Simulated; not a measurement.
# Sb2V6, r2SCAN: a self-consistent calculation at fixed positions

Program: an electronic-structure code (development build), plane waves with its own PAW datasets. The cell is strained, with displaced atoms. It was generated, and needn't be a real material.

## Input

Lengths are in Å, energies in eV and positions fractional. Keys for the starting density, mixing and convergence are left out.

```yaml
crystal:
  lattice:
    - [5.077048, -0.070094, -0.069366]
    - [-0.070094, 5.018684, -0.055041]
    - [-0.069366, -0.055041, 5.067302]
  atoms:
    - { symbol: Sb, position: [0.009179, 0.061737, 0.961974] }
    - { symbol: Sb, position: [0.457987, 0.489424, 0.505101] }
    - { symbol: V, position: [0.306325, 0.933115, 0.457582] }
    - { symbol: V, position: [0.495299, 0.742038, 0.032864] }
    - { symbol: V, position: [0.770515, 0.058433, 0.569845] }
    - { symbol: V, position: [0.533406, 0.25263, 0.961974] }
    - { symbol: V, position: [0.034756, 0.59678, 0.752357] }
    - { symbol: V, position: [0.969973, 0.457606, 0.252513] }
kpoints:
  mp_grid: { grid: [4, 4, 4], shift: [0.5, 0.0, 0.0] }
magnetization:
  spin_polarized: false
scf:
  occupations: { method: fermi_dirac, width: 0.0271 }
  lower_state_search: "off"
hamiltonian:
  pseudopotentials: { kind: paw }
  xc: r2scan
basis:
  ecutwfc: 500
```

## Result

- Free energy: -30497.9502 eV per cell, -3812.2438 eV per atom (its zero depends on the PAW datasets)
- Energy extrapolated to zero smearing: -30497.9408 eV per cell
- Valence electrons: 108
- k-points at the start of the run: 32
- Spin: not polarised

Electrons near each atom are the smooth valence density's integral over a sphere (radii in Å: Sb 1.40, V 1.40). The spheres may overlap, only waves up to 11 Å⁻¹ are summed, and the values aren't ionic charges.

| Atom | Electrons |
|---|---|
| Sb 1 | 13.63 |
| Sb 2 | 13.55 |
| V 3 | 12.41 |
| V 4 | 12.24 |
| V 5 | 12.50 |
| V 6 | 12.40 |
| V 7 | 12.35 |
| V 8 | 12.26 |

Long-wave Fourier components of the smooth valence density, as its integral over the cell times exp(-iG·r), in electrons:

| h k l | d, Å | Re | Im |
|---|---|---|---|
| 1 0 0 | 5.074 | -2.21 | -1.61 |
| 0 0 1 | 5.065 | 0.52 | 5.41 |
| 0 1 0 | 5.016 | -0.91 | -1.47 |
| 1 0 -1 | 3.636 | 6.44 | 0.58 |
| 1 -1 0 | 3.619 | -9.15 | 5.12 |
| 0 1 -1 | 3.605 | 2.72 | -8.43 |
| 1 0 1 | 3.536 | 0.70 | 6.86 |
| 0 1 1 | 3.525 | 2.03 | 1.25 |
| 1 1 0 | 3.518 | 11.8 | 0.42 |
| 1 -1 -1 | 2.950 | 3.80 | -3.53 |
| 1 -1 1 | 2.939 | 7.21 | 2.65 |
| 1 1 -1 | 2.938 | 15.7 | -11.1 |
| 1 1 1 | 2.843 | -19.5 | 0.60 |
| 2 0 0 | 2.537 | 29.0 | 6.58 |

This state isn't known to be the ground state.
